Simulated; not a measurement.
# F2S2Pr, PBE: a self-consistent calculation at fixed positions

Program: an electronic-structure code (development build), plane waves with its own PAW datasets. The cell is a crystal's, with a point defect. It was generated, and needn't be a real material.

## Input

Lengths are in Å, energies in eV and positions fractional. Keys for the starting density, mixing and convergence are left out.

```yaml
crystal:
  lattice:
    - [4.011353, 0.035149, 0.087597]
    - [0.035149, 3.992714, -0.024641]
    - [0.15313, -0.043076, 6.937788]
  atoms:
    - { symbol: F, position: [0.725042, 0.221504, 0.011873] }
    - { symbol: F, position: [0.208551, 0.773613, 0.966343] }
    - { symbol: S, position: [0.23261, 0.263365, 0.661249] }
    - { symbol: S, position: [0.800381, 0.790498, 0.380994] }
    - { symbol: Pr, position: [0.699913, 0.755432, 0.740741] }
kpoints:
  mp_grid: { grid: [5, 5, 3], shift: [0.5, 0.0, 0.0] }
magnetization:
  spin_polarized: false
scf:
  occupations: { method: fermi_dirac }
  lower_state_search: "off"
hamiltonian:
  pseudopotentials: { kind: paw }
  xc: pbe
basis:
  ecutwfc: 420
```

## Result

- Free energy: -10356.7183 eV per cell, -2071.3437 eV per atom (its zero depends on the PAW datasets)
- Energy extrapolated to zero smearing: -10356.5843 eV per cell
- Valence electrons: 39
- k-points at the start of the run: 38
- Spin: not polarised

Electrons near each atom are the smooth valence density's integral over a sphere (radii in Å: F 0.96, S 1.32, Pr 1.40). The spheres may overlap, only waves up to 11 Å⁻¹ are summed, and the values aren't ionic charges.

| Atom | Electrons |
|---|---|
| F 1 | 6.55 |
| F 2 | 6.58 |
| S 3 | 5.13 |
| S 4 | 4.94 |
| Pr 5 | 10.33 |

Long-wave Fourier components of the smooth valence density, as its integral over the cell times exp(-iG·r), in electrons:

| h k l | d, Å | Re | Im |
|---|---|---|---|
| 0 0 1 | 6.932 | 6.32 | 12.3 |
| 1 0 0 | 4.008 | -0.20 | 7.18 |
| 0 1 0 | 3.992 | 2.88 | 7.46 |
| 1 0 1 | 3.538 | -0.22 | -2.90 |
| 0 1 -1 | 3.479 | 5.00 | -0.80 |
| 0 0 2 | 3.466 | 3.57 | 0.77 |
| 0 1 1 | 3.440 | -2.12 | -1.61 |
| 1 0 -1 | 3.405 | -0.17 | 1.18 |
| 1 1 0 | 2.854 | 1.04 | 2.15 |
| 1 -1 0 | 2.803 | -0.91 | 0.04 |
| 1 0 2 | 2.681 | 1.41 | -1.41 |
| 1 1 1 | 2.660 | 14.4 | -2.76 |
| 1 -1 1 | 2.636 | -13.9 | 1.89 |
| 0 1 -2 | 2.634 | 7.39 | -4.48 |

This state isn't known to be the ground state.
